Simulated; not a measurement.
# NiHf2O2, B3LYP5: a self-consistent calculation at fixed positions

Program: an electronic-structure code (development build), plane waves with its own PAW datasets. The cell is a known structure type with other elements put in, then strained and with its atoms displaced. It was generated, and needn't be a real material.

## Input

Lengths are in Å, energies in eV and positions fractional. Keys for the starting density, mixing and convergence are left out.

```yaml
crystal:
  lattice:
    - [-0.009191, 3.002601, -0.008925]
    - [4.08172, -0.01238, 0.007961]
    - [2.026665, 1.509604, -4.957591]
  atoms:
    - { symbol: Ni, position: [0.984484, 0.478588, 0.001683], spin: 2.0 }
    - { symbol: Hf, position: [0.298003, 0.799659, 0.406959] }
    - { symbol: Hf, position: [0.721232, 0.218688, 0.578158] }
    - { symbol: O, position: [0.354334, 0.336409, 0.295873] }
    - { symbol: O, position: [0.658794, 0.641346, 0.728147] }
kpoints:
  mp_grid: { grid: [6, 5, 4], shift: [0, 0, 0] }
magnetization:
  spin_polarized: true
scf:
  occupations: { method: cold, width: 0.0668 }
hamiltonian:
  pseudopotentials: { kind: paw }
  xc: b3lyp5
basis:
  ecutwfc: 420
```

## Result

- Free energy: -38429.3364 eV per cell, -7685.8673 eV per atom (its zero depends on the PAW datasets)
- Energy extrapolated to zero smearing: -38429.3364 eV per cell
- Valence electrons: 82
- k-points at the start of the run: 62
- Spin: collinear
- Total spin moment of the cell: about 1.1 μB

Electrons near each atom are the smooth valence density's integral over a sphere (radii in Å: Ni 1.38, Hf 1.40, O 0.95). The spheres may overlap, only waves up to 11 Å⁻¹ are summed, and the values aren't ionic charges. The spin moments are the program's own, from other spheres that don't overlap.

| Atom | Electrons | Spin moment, μB |
|---|---|---|
| Ni 1 | 17.76 | 1.01 |
| Hf 2 | 24.83 | 0.00 |
| Hf 3 | 24.88 | 0.00 |
| O 4 | 5.97 | 0.03 |
| O 5 | 5.88 | 0.03 |

Long-wave Fourier components of the smooth valence density, as its integral over the cell times exp(-iG·r), in electrons:

| h k l | d, Å | Re | Im |
|---|---|---|---|
| 0 0 1 | 4.957 | -24.0 | -1.77 |
| 0 1 0 | 3.779 | -10.4 | -2.95 |
| 0 1 1 | 3.769 | -10.3 | -1.95 |
| 1 0 1 | 2.878 | -2.20 | 1.96 |
| 1 0 0 | 2.869 | 0.47 | 2.03 |
| 0 1 -1 | 2.573 | -27.4 | 1.55 |
| 0 1 2 | 2.564 | -28.5 | -2.81 |
| 0 0 2 | 2.478 | 19.9 | 2.20 |
| 1 -1 0 | 2.426 | -34.0 | -0.34 |
| 1 1 1 | 2.412 | -33.5 | -0.91 |
| 1 0 2 | 2.229 | 37.7 | 0.42 |
| 1 0 -1 | 2.216 | 36.8 | -0.58 |
| 1 -1 1 | 2.185 | 10.1 | 1.80 |
| 1 -1 -1 | 2.173 | 10.4 | -0.76 |

This state isn't known to be the ground state.
